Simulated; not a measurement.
# Ti4As4S4, PBEsol: a self-consistent calculation at fixed positions

Program: an electronic-structure code (development build), plane waves with its own PAW datasets. The cell is a known structure type with other elements put in, at an estimated volume. It was generated, and needn't be a real material.

## Input

Lengths are in Å, energies in eV and positions fractional. Keys for the starting density, mixing and convergence are left out.

```yaml
crystal:
  lattice:
    - [5.64160143, 0.0, 0.0]
    - [0.0, 5.63655634, 0.0]
    - [0.0, 0.0, 5.61637894]
  atoms:
    - { symbol: Ti, position: [0.9955, 0.2596, 0.0], spin: 1.0 }
    - { symbol: Ti, position: [0.0045, 0.7404, 0.5], spin: 1.0 }
    - { symbol: Ti, position: [0.5045, 0.2596, 0.5], spin: 1.0 }
    - { symbol: Ti, position: [0.4955, 0.7404, 0.0], spin: 1.0 }
    - { symbol: As, position: [0.3845, 0.6314, 0.3809] }
    - { symbol: As, position: [0.6155, 0.3686, 0.8809] }
    - { symbol: As, position: [0.1155, 0.6314, 0.8809] }
    - { symbol: As, position: [0.8845, 0.3686, 0.3809] }
    - { symbol: S, position: [0.6195, 0.8694, 0.6168] }
    - { symbol: S, position: [0.3805, 0.1306, 0.1168] }
    - { symbol: S, position: [0.8805, 0.8694, 0.1168] }
    - { symbol: S, position: [0.1195, 0.1306, 0.6168] }
kpoints:
  mp_grid: { grid: [3, 3, 3], shift: [0.5, 0.0, 0.5] }
magnetization:
  spin_polarized: true
scf:
  occupations: { method: fermi_dirac }
hamiltonian:
  pseudopotentials: { kind: paw }
  xc: pbesol
basis:
  ecutwfc: 420
```

## Result

- Free energy: -32689.7387 eV per cell, -2724.1449 eV per atom (its zero depends on the PAW datasets)
- Energy extrapolated to zero smearing: -32689.5251 eV per cell
- Valence electrons: 132
- k-points at the start of the run: 8
- Spin: collinear, with every site's spin moment under 0.01 μB

Electrons near each atom are the smooth valence density's integral over a sphere (radii in Å: Ti 1.40, As 1.40, S 1.32). The spheres may overlap, only waves up to 11 Å⁻¹ are summed, and the values aren't ionic charges.

| Atom | Electrons |
|---|---|
| Ti 1 | 11.67 |
| Ti 2 | 11.67 |
| Ti 3 | 11.67 |
| Ti 4 | 11.67 |
| As 5 | 14.67 |
| As 6 | 14.67 |
| As 7 | 14.67 |
| As 8 | 14.67 |
| S 9 | 5.62 |
| S 10 | 5.62 |
| S 11 | 5.62 |
| S 12 | 5.62 |

Long-wave Fourier components of the smooth valence density, as its integral over the cell times exp(-iG·r), in electrons:

| h k l | d, Å | Re | Im |
|---|---|---|---|
| 0 1 0 | 5.637 | -25.3 | 0.00 |
| 1 1 0 | 3.987 | 16.5 | 0.00 |
| 1 -1 0 | 3.987 | -16.5 | 0.00 |
| 1 1 1 | 3.251 | -11.7 | -9.40 |
| 1 1 -1 | 3.251 | 11.7 | -9.40 |
| 1 -1 1 | 3.251 | 11.7 | 9.40 |
| 1 -1 -1 | 3.251 | -11.7 | 9.40 |
| 2 0 0 | 2.821 | 33.0 | 0.00 |
| 0 2 0 | 2.818 | -31.3 | 0.00 |
| 0 0 2 | 2.808 | 31.4 | 29.1 |
| 2 1 0 | 2.522 | -4.12 | 0.00 |
| 2 -1 0 | 2.522 | -4.12 | 0.00 |
| 1 2 0 | 2.521 | -28.7 | 0.00 |
| 1 -2 0 | 2.521 | 28.7 | 0.00 |

This state isn't known to be the ground state.
